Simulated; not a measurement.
# YRu2Ge2, PBE: a self-consistent calculation at fixed positions

Program: an electronic-structure code (development build), plane waves with its own PAW datasets. The cell is disordered. It was generated, and needn't be a real material.

## Input

Lengths are in Å, energies in eV and positions fractional. Keys for the starting density, mixing and convergence are left out.

```yaml
crystal:
  lattice:
    - [4.470628, 1.283435, -1.253545]
    - [-0.490528, 4.403313, 0.223197]
    - [-0.580002, -0.237896, 5.107773]
  atoms:
    - { symbol: "Y", position: [0.034758, 0.47442, 0.269165] }
    - { symbol: Ru, position: [0.899095, 0.031064, 0.627752] }
    - { symbol: Ru, position: [0.398173, 0.404207, 0.902932] }
    - { symbol: Ge, position: [0.325627, 0.91664, 0.119189] }
    - { symbol: Ge, position: [0.418378, 0.863288, 0.61218] }
kpoints:
  mp_grid: { grid: [4, 4, 4], shift: [0.5, 0.5, 0.0] }
magnetization:
  spin_polarized: false
scf:
  occupations: { method: fermi_dirac }
  lower_state_search: "off"
hamiltonian:
  pseudopotentials: { kind: paw }
  xc: pbe
basis:
  ecutwfc: 420
```

## Result

- Free energy: -24195.8041 eV per cell, -4839.1608 eV per atom (its zero depends on the PAW datasets)
- Energy extrapolated to zero smearing: -24195.7218 eV per cell
- Valence electrons: 71
- k-points at the start of the run: 32
- Spin: not polarised

Electrons near each atom are the smooth valence density's integral over a sphere (radii in Å: Y 1.40, Ru 1.40, Ge 1.40). The spheres may overlap, only waves up to 11 Å⁻¹ are summed, and the values aren't ionic charges.

| Atom | Electrons |
|---|---|
| Y 1 | 8.91 |
| Ru 2 | 15.00 |
| Ru 3 | 15.08 |
| Ge 4 | 13.21 |
| Ge 5 | 13.24 |

Long-wave Fourier components of the smooth valence density, as its integral over the cell times exp(-iG·r), in electrons:

| h k l | d, Å | Re | Im |
|---|---|---|---|
| 0 0 1 | 4.755 | 0.34 | 8.63 |
| 1 0 0 | 4.402 | -7.98 | -17.6 |
| 0 1 0 | 4.373 | 12.0 | 3.77 |
| 1 0 -1 | 4.106 | -6.10 | -5.63 |
| 1 1 0 | 3.400 | 5.71 | -5.35 |
| 0 1 1 | 3.353 | -9.88 | 0.93 |
| 1 1 -1 | 3.134 | 7.49 | -7.21 |
| 0 1 -1 | 3.099 | -13.7 | -11.2 |
| 1 -1 0 | 2.872 | -5.77 | 7.17 |
| 1 -1 -1 | 2.870 | 13.6 | -24.8 |
| 1 0 1 | 2.749 | -12.8 | -16.1 |
| 1 0 -2 | 2.536 | -5.48 | -2.12 |
| 1 1 1 | 2.503 | -7.65 | 13.2 |
| 0 0 2 | 2.378 | 0.53 | -16.1 |

This state isn't known to be the ground state.
